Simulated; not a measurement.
# C8Sb8, PBE: a self-consistent calculation at fixed positions

Program: an electronic-structure code (development build), plane waves with its own PAW datasets. The cell is disordered. It was generated, and needn't be a real material.

## Input

Lengths are in Å, energies in eV and positions fractional. Keys for the starting density, mixing and convergence are left out.

```yaml
crystal:
  lattice:
    - [7.467269, -0.810679, 0.066315]
    - [0.141973, 6.396343, 1.58181]
    - [1.510689, 0.017507, 6.662143]
  atoms:
    - { symbol: C, position: [0.415187, 0.039913, 0.209829] }
    - { symbol: C, position: [0.152808, 0.168809, 0.195015] }
    - { symbol: C, position: [0.151955, 0.614015, 0.183132] }
    - { symbol: C, position: [0.677146, 0.165066, 0.808586] }
    - { symbol: C, position: [0.769064, 0.589041, 0.13604] }
    - { symbol: C, position: [0.911079, 0.722604, 0.415499] }
    - { symbol: C, position: [0.892629, 0.401227, 0.366462] }
    - { symbol: C, position: [0.273105, 0.811652, 0.586825] }
    - { symbol: Sb, position: [0.611399, 0.025007, 0.491058] }
    - { symbol: Sb, position: [0.50997, 0.770386, 0.987793] }
    - { symbol: Sb, position: [0.294448, 0.122339, 0.822775] }
    - { symbol: Sb, position: [0.875226, 0.000323, 0.076638] }
    - { symbol: Sb, position: [0.969577, 0.53281, 0.782735] }
    - { symbol: Sb, position: [0.989248, 0.064698, 0.597925] }
    - { symbol: Sb, position: [0.371369, 0.372944, 0.359158] }
    - { symbol: Sb, position: [0.578001, 0.534203, 0.646329] }
kpoints:
  mp_grid: { grid: [3, 3, 3], shift: [0.0, 0.5, 0.0] }
magnetization:
  spin_polarized: false
scf:
  occupations: { method: fermi_dirac }
  lower_state_search: "off"
hamiltonian:
  pseudopotentials: { kind: paw }
  xc: pbe
basis:
  ecutwfc: 420
```

## Result

- Free energy: -53845.5102 eV per cell, -3365.3444 eV per atom (its zero depends on the PAW datasets)
- Energy extrapolated to zero smearing: -53845.3667 eV per cell
- Valence electrons: 152
- k-points at the start of the run: 14
- Spin: not polarised

Electrons near each atom are the smooth valence density's integral over a sphere (radii in Å: C 1.06, Sb 1.40). The spheres may overlap, only waves up to 11 Å⁻¹ are summed, and the values aren't ionic charges.

| Atom | Electrons |
|---|---|
| C 1 | 3.14 |
| C 2 | 3.17 |
| C 3 | 3.05 |
| C 4 | 3.23 |
| C 5 | 3.15 |
| C 6 | 3.15 |
| C 7 | 3.11 |
| C 8 | 3.12 |
| Sb 9 | 12.96 |
| Sb 10 | 12.93 |
| Sb 11 | 12.97 |
| Sb 12 | 12.90 |
| Sb 13 | 12.80 |
| Sb 14 | 12.92 |
| Sb 15 | 12.94 |
| Sb 16 | 12.93 |

Long-wave Fourier components of the smooth valence density, as its integral over the cell times exp(-iG·r), in electrons:

| h k l | d, Å | Re | Im |
|---|---|---|---|
| 1 0 0 | 7.237 | -7.10 | 5.74 |
| 0 0 1 | 6.408 | -8.12 | 14.5 |
| 0 1 0 | 6.329 | 13.4 | -5.30 |
| 1 0 1 | 5.556 | 2.40 | 1.25 |
| 0 1 1 | 5.262 | 4.69 | 12.1 |
| 1 -1 0 | 5.146 | 17.0 | 5.88 |
| 1 1 0 | 4.456 | -8.11 | -2.46 |
| 1 1 1 | 4.452 | 12.0 | -14.0 |
| 1 0 -1 | 4.284 | 5.94 | -4.77 |
| 1 -1 -1 | 4.084 | -13.9 | 10.3 |
| 0 1 -1 | 3.999 | 5.57 | 14.5 |
| 1 -1 1 | 3.945 | 7.69 | 1.28 |
| 2 0 0 | 3.618 | 22.1 | 12.5 |
| 2 0 1 | 3.566 | 5.44 | 23.2 |

This state isn't known to be the ground state.
